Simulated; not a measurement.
# Se2Na2Cu2, PBE: a self-consistent calculation at fixed positions

Program: an electronic-structure code (development build), plane waves with its own PAW datasets. The cell matches entry 7221370 of the Crystallography Open Database, at 1.032 times its volume per atom.

## Input

Lengths are in Å, energies in eV and positions fractional. Keys for the starting density, mixing and convergence are left out.

```yaml
crystal:
  lattice:
    - [4.143923, 0.0, 0.0]
    - [0.0, 4.143923, 0.0]
    - [0.0, 0.0, 6.893063]
  atoms:
    - { symbol: Se, position: [0.25, 0.25, 0.723] }
    - { symbol: Se, position: [0.75, 0.75, 0.277] }
    - { symbol: Na, position: [0.25, 0.25, 0.151] }
    - { symbol: Na, position: [0.75, 0.75, 0.849] }
    - { symbol: Cu, position: [0.75, 0.25, 0.5] }
    - { symbol: Cu, position: [0.25, 0.75, 0.5] }
kpoints:
  mp_grid: { grid: [4, 4, 3], shift: [0.5, 0.5, 0.5] }
magnetization:
  spin_polarized: false
scf:
  occupations: { method: fermi_dirac, width: 0.027 }
  lower_state_search: "off"
hamiltonian:
  pseudopotentials: { kind: paw }
  xc: pbe
basis:
  ecutwfc: 420
```

## Result

- Free energy: -27164.9245 eV per cell, -4527.4874 eV per atom (its zero depends on the PAW datasets)
- Energy extrapolated to zero smearing: -27164.9245 eV per cell
- Valence electrons: 88
- k-points at the start of the run: 6
- Spin: not polarised

Electrons near each atom are the smooth valence density's integral over a sphere (radii in Å: Se 1.40, Na 1.40, Cu 1.40). The spheres may overlap, only waves up to 11 Å⁻¹ are summed, and the values aren't ionic charges.

| Atom | Electrons |
|---|---|
| Se 1 | 15.14 |
| Se 2 | 15.14 |
| Na 3 | 8.33 |
| Na 4 | 8.33 |
| Cu 5 | 18.44 |
| Cu 6 | 18.44 |

Long-wave Fourier components of the smooth valence density, as its integral over the cell times exp(-iG·r), in electrons:

| h k l | d, Å | Re | Im |
|---|---|---|---|
| 0 0 1 | 6.893 | -31.2 | 0.00 |
| 0 1 1 | 3.551 | 12.2 | 0.00 |
| 0 1 -1 | 3.551 | -12.2 | 0.00 |
| 1 0 1 | 3.551 | 12.2 | 0.00 |
| 1 0 -1 | 3.551 | -12.2 | 0.00 |
| 0 0 2 | 3.446 | 3.87 | 0.00 |
| 1 1 0 | 2.930 | -5.76 | 0.00 |
| 1 -1 0 | 2.930 | 5.76 | 0.00 |
| 1 1 1 | 2.697 | -31.7 | 0.00 |
| 1 1 -1 | 2.697 | -31.7 | 0.00 |
| 1 -1 1 | 2.697 | 31.7 | 0.00 |
| 1 -1 -1 | 2.697 | 31.7 | 0.00 |
| 0 1 2 | 2.650 | -18.4 | 0.00 |
| 0 1 -2 | 2.650 | 18.4 | 0.00 |

This state isn't known to be the ground state.
